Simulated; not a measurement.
# Ge2Cl6Re, a composed functional: a self-consistent calculation at fixed positions

Program: an electronic-structure code (development build), plane waves with its own PAW datasets. The cell is a known structure type with other elements put in, at an estimated volume. It was generated, and needn't be a real material.

## Input

Lengths are in Å, energies in eV and positions fractional. Keys for the starting density, mixing and convergence are left out.

```yaml
crystal:
  lattice:
    - [0.0, 4.711193, 4.711193]
    - [4.711193, 0.0, 4.711193]
    - [4.711193, 4.711193, 0.0]
  atoms:
    - { symbol: Ge, position: [0.25, 0.25, 0.25] }
    - { symbol: Ge, position: [0.75, 0.75, 0.75] }
    - { symbol: Cl, position: [0.7698, 0.2302, 0.2302] }
    - { symbol: Cl, position: [0.2302, 0.7698, 0.2302] }
    - { symbol: Cl, position: [0.2302, 0.7698, 0.7698] }
    - { symbol: Cl, position: [0.7698, 0.2302, 0.7698] }
    - { symbol: Cl, position: [0.2302, 0.2302, 0.7698] }
    - { symbol: Cl, position: [0.7698, 0.7698, 0.2302] }
    - { symbol: Re, position: [0.0, 0.0, 0.0] }
kpoints:
  mp_grid: { grid: [4, 4, 4], shift: [0.0, 0.0, 0.0] }
magnetization:
  spin_polarized: false
scf:
  occupations: { method: fermi_dirac }
  lower_state_search: "off"
hamiltonian:
  pseudopotentials: { kind: paw }
  xc: { exchange: r2scan, correlation: pbesol }
basis:
  ecutwfc: 500
```

## Result

- Free energy: -26029.8776 eV per cell, -2892.2086 eV per atom (its zero depends on the PAW datasets)
- Energy extrapolated to zero smearing: -26029.7593 eV per cell
- Valence electrons: 85
- k-points at the start of the run: 8
- Spin: not polarised

Electrons near each atom are the smooth valence density's integral over a sphere (radii in Å: Ge 1.40, Cl 1.28, Re 1.40). The spheres may overlap, only waves up to 11 Å⁻¹ are summed, and the values aren't ionic charges.

| Atom | Electrons |
|---|---|
| Ge 1 | 12.14 |
| Ge 2 | 12.14 |
| Cl 3 | 6.41 |
| Cl 4 | 6.41 |
| Cl 5 | 6.41 |
| Cl 6 | 6.41 |
| Cl 7 | 6.41 |
| Cl 8 | 6.41 |
| Re 9 | 14.80 |

Long-wave Fourier components of the smooth valence density, as its integral over the cell times exp(-iG·r), in electrons:

| h k l | d, Å | Re | Im |
|---|---|---|---|
| 0 0 1 | 5.440 | 16.4 | 0.00 |
| 0 1 0 | 5.440 | 16.4 | 0.00 |
| 1 0 0 | 5.440 | 16.4 | 0.00 |
| 1 1 1 | 5.440 | 16.4 | 0.00 |
| 0 1 1 | 4.711 | -0.59 | 0.00 |
| 1 0 1 | 4.711 | -0.59 | 0.00 |
| 1 1 0 | 4.711 | -0.59 | 0.00 |
| 1 2 1 | 3.331 | 21.5 | 0.00 |
| 2 1 1 | 3.331 | 21.5 | 0.00 |
| 0 1 -1 | 3.331 | 21.5 | 0.00 |
| 1 0 -1 | 3.331 | 21.5 | 0.00 |
| 1 1 2 | 3.331 | 21.5 | 0.00 |
| 1 -1 0 | 3.331 | 21.5 | 0.00 |
| 0 1 2 | 2.841 | 7.04 | 0.00 |

This state isn't known to be the ground state.
